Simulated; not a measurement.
# Os4As8, PBE: a self-consistent calculation at fixed positions

Program: an electronic-structure code (development build), plane waves with its own PAW datasets. The cell is strained, with displaced atoms. It was generated, and needn't be a real material.

## Input

Lengths are in Å, energies in eV and positions fractional. Keys for the starting density, mixing and convergence are left out.

```yaml
crystal:
  lattice:
    - [5.463435, 0.055589, 0.037092]
    - [0.063586, 5.992532, -0.088359]
    - [0.0413, -0.086009, 6.138716]
  atoms:
    - { symbol: Os, position: [0.010206, 0.004419, 0.998112] }
    - { symbol: Os, position: [0.010432, 0.998894, 0.5052] }
    - { symbol: Os, position: [0.499135, 0.523698, 0.257698] }
    - { symbol: Os, position: [0.497097, 0.51066, 0.745225] }
    - { symbol: As, position: [0.162573, 0.359793, 0.016248] }
    - { symbol: As, position: [0.153736, 0.37012, 0.497952] }
    - { symbol: As, position: [0.82454, 0.645946, 0.000159] }
    - { symbol: As, position: [0.81891, 0.6328, 0.501535] }
    - { symbol: As, position: [0.675034, 0.141702, 0.260961] }
    - { symbol: As, position: [0.675236, 0.13509, 0.75959] }
    - { symbol: As, position: [0.339315, 0.867265, 0.243595] }
    - { symbol: As, position: [0.327389, 0.852803, 0.760595] }
kpoints:
  mp_grid: { grid: [4, 3, 3], shift: [0.0, 0.5, 0.0] }
magnetization:
  spin_polarized: false
scf:
  occupations: { method: fermi_dirac }
  lower_state_search: "off"
hamiltonian:
  pseudopotentials: { kind: paw }
  xc: pbe
basis:
  ecutwfc: 420
```

## Result

- Free energy: -84388.1801 eV per cell, -7032.3483 eV per atom (its zero depends on the PAW datasets)
- Energy extrapolated to zero smearing: -84388.1703 eV per cell
- Valence electrons: 184
- k-points at the start of the run: 19
- Spin: not polarised

Electrons near each atom are the smooth valence density's integral over a sphere (radii in Å: Os 1.40, As 1.40). The spheres may overlap, only waves up to 11 Å⁻¹ are summed, and the values aren't ionic charges.

| Atom | Electrons |
|---|---|
| Os 1 | 15.27 |
| Os 2 | 15.14 |
| Os 3 | 15.26 |
| Os 4 | 15.22 |
| As 5 | 14.36 |
| As 6 | 14.38 |
| As 7 | 14.38 |
| As 8 | 14.53 |
| As 9 | 14.31 |
| As 10 | 14.35 |
| As 11 | 14.60 |
| As 12 | 14.63 |

Long-wave Fourier components of the smooth valence density, as the integral over the cell of the density times exp(-iG·r), in electrons:

| h k l | d, Å | Re | Im |
|---|---|---|---|
| 0 0 1 | 6.136 | 0.13 | -0.78 |
| 0 1 0 | 5.990 | -0.29 | 3.31 |
| 1 0 0 | 5.462 | 0.65 | 0.25 |
| 0 1 -1 | 4.350 | 4.24 | -0.06 |
| 0 1 1 | 4.226 | 1.92 | 1.50 |
| 1 0 1 | 4.109 | -0.48 | -1.01 |
| 1 1 0 | 4.079 | 17.5 | -6.62 |
| 1 0 -1 | 4.052 | 0.78 | -2.25 |
| 1 -1 0 | 3.994 | 15.8 | 4.12 |
| 1 1 -1 | 3.412 | 0.82 | -3.23 |
| 1 -1 1 | 3.394 | 1.24 | 0.18 |
| 1 1 1 | 3.382 | -2.26 | 2.68 |
| 1 -1 -1 | 3.303 | -1.45 | -0.38 |
| 0 0 2 | 3.068 | 0.10 | 1.09 |

This state isn't known to be the ground state.
